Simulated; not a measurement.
# NiMn3N, PBE0: a self-consistent calculation at fixed positions

Program: an electronic-structure code (development build), plane waves with its own PAW datasets. The cell is strained, with displaced atoms. It was generated, and needn't be a real material.

## Input

Lengths are in Å, energies in eV and positions fractional. Keys for the starting density, mixing and convergence are left out.

```yaml
crystal:
  lattice:
    - [3.798384, 0.003388, -0.020481]
    - [0.003388, 3.788783, -0.008116]
    - [-0.020481, -0.008116, 3.758717]
  atoms:
    - { symbol: Ni, position: [0.991235, 0.010083, 0.017486], spin: 2.0 }
    - { symbol: Mn, position: [0.005609, 0.498989, 0.475456], spin: -4.5 }
    - { symbol: Mn, position: [0.491621, 0.983329, 0.49233], spin: 4.5 }
    - { symbol: Mn, position: [0.500166, 0.536478, 0.982452], spin: -4.5 }
    - { symbol: "N", position: [0.482395, 0.495865, 0.503935] }
kpoints:
  mp_grid: { grid: [5, 5, 5], shift: [0, 0, 0] }
magnetization:
  spin_polarized: true
scf:
  occupations: { method: fermi_dirac }
hamiltonian:
  pseudopotentials: { kind: paw }
  xc: pbe0
basis:
  ecutwfc: 420
```

## Result

- Free energy: -17916.5219 eV per cell, -3583.3044 eV per atom (its zero depends on the PAW datasets)
- Energy extrapolated to zero smearing: -17916.5142 eV per cell
- Valence electrons: 68
- k-points at the start of the run: 63
- Spin: collinear
- Total spin moment of the cell: about -3.8 μB

Electrons near each atom are the smooth valence density's integral over a sphere (radii in Å: Ni 1.38, Mn 1.40, N 1.02). The spheres may overlap, only waves up to 11 Å⁻¹ are summed, and the values aren't ionic charges. The spin moments are the program's own, from other spheres that don't overlap.

| Atom | Electrons | Spin moment, μB |
|---|---|---|
| Ni 1 | 17.85 | -0.28 |
| Mn 2 | 15.19 | -3.11 |
| Mn 3 | 15.19 | 3.15 |
| Mn 4 | 15.26 | -3.07 |
| N 5 | 5.49 | 0.03 |

Long-wave Fourier components of the smooth valence density, as the integral over the cell of the density times exp(-iG·r), in electrons:

| h k l | d, Å | Re | Im |
|---|---|---|---|
| 1 0 0 | 3.798 | -0.50 | -0.63 |
| 0 1 0 | 3.789 | -0.33 | 2.78 |
| 0 0 1 | 3.759 | -0.49 | -2.63 |
| 1 0 -1 | 2.686 | 6.40 | 5.53 |
| 1 1 0 | 2.685 | 6.21 | -3.11 |
| 1 -1 0 | 2.680 | 6.04 | 4.90 |
| 0 1 -1 | 2.674 | 6.80 | 2.03 |
| 0 1 1 | 2.663 | 6.21 | -1.03 |
| 1 0 1 | 2.657 | 6.38 | -1.67 |
| 1 1 -1 | 2.196 | 32.7 | -2.59 |
| 1 -1 -1 | 2.187 | 32.8 | 0.82 |
| 1 -1 1 | 2.177 | 32.6 | 3.52 |
| 1 1 1 | 2.174 | 32.8 | 0.11 |
| 2 0 0 | 1.899 | 33.2 | 1.77 |

This state isn't known to be the ground state.
